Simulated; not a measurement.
# Mg4Gd2, r2SCAN: a self-consistent calculation at fixed positions

Program: an electronic-structure code (development build), plane waves with its own PAW datasets. The cell is strained, with displaced atoms. It was generated, and needn't be a real material.

## Input

Lengths are in Å, energies in eV and positions fractional. Keys for the starting density, mixing and convergence are left out.

```yaml
crystal:
  lattice:
    - [-0.006911, 4.274532, 4.431289]
    - [4.259978, 0.0758, 4.348578]
    - [4.340471, 4.272315, -0.004693]
  atoms:
    - { symbol: Mg, position: [0.529693, 0.589109, 0.717017] }
    - { symbol: Mg, position: [0.218077, 0.604185, 0.585219] }
    - { symbol: Mg, position: [0.722038, 0.661604, 0.058154] }
    - { symbol: Mg, position: [0.595461, 0.110565, 0.670397] }
    - { symbol: Gd, position: [0.981062, 0.020332, 0.034788] }
    - { symbol: Gd, position: [0.209152, 0.232384, 0.304421] }
kpoints:
  mp_grid: { grid: [4, 4, 4], shift: [0.0, 0.0, 0.0] }
magnetization:
  spin_polarized: true
scf:
  occupations: { method: tetrahedron }
hamiltonian:
  pseudopotentials: { kind: paw }
  xc: r2scan
basis:
  ecutwfc: 500
```

## Result

- Free energy: -26396.8813 eV per cell, -4399.4802 eV per atom (its zero depends on the PAW datasets)
- Valence electrons: 76
- k-points at the start of the run: 36
- Spin: collinear
- Total spin moment of the cell: about 17.6 μB

Electrons near each atom are the smooth valence density's integral over a sphere (radii in Å: Mg 1.40, Gd 1.40). The spheres may overlap, only waves up to 11 Å⁻¹ are summed, and the values aren't ionic charges. The spin moments are the program's own, from other spheres that don't overlap.

| Atom | Electrons | Spin moment, μB |
|---|---|---|
| Mg 1 | 9.00 | 0.01 |
| Mg 2 | 9.03 | 0.01 |
| Mg 3 | 8.94 | 0.03 |
| Mg 4 | 8.99 | 0.01 |
| Gd 5 | 15.63 | 7.66 |
| Gd 6 | 15.65 | 7.65 |

Long-wave Fourier components of the smooth valence density, as its integral over the cell times exp(-iG·r), in electrons:

| h k l | d, Å | Re | Im |
|---|---|---|---|
| 1 0 0 | 5.009 | 2.52 | -5.71 |
| 0 0 1 | 5.007 | 3.93 | 0.68 |
| 1 1 1 | 5.001 | -3.37 | 4.66 |
| 0 1 0 | 4.884 | 3.68 | -4.38 |
| 1 1 0 | 4.391 | 2.18 | -0.69 |
| 0 1 1 | 4.303 | -0.17 | -0.68 |
| 1 0 1 | 4.234 | 3.58 | -0.73 |
| 1 0 -1 | 3.105 | 19.4 | 30.8 |
| 2 1 1 | 3.076 | 21.5 | -3.34 |
| 1 1 2 | 3.045 | 19.4 | -7.16 |
| 1 2 1 | 3.042 | 19.4 | -10.8 |
| 0 1 -1 | 3.021 | 19.4 | 11.4 |
| 1 -1 0 | 2.992 | 21.0 | 7.93 |
| 2 1 0 | 2.658 | 9.37 | 1.76 |

This state isn't known to be the ground state.
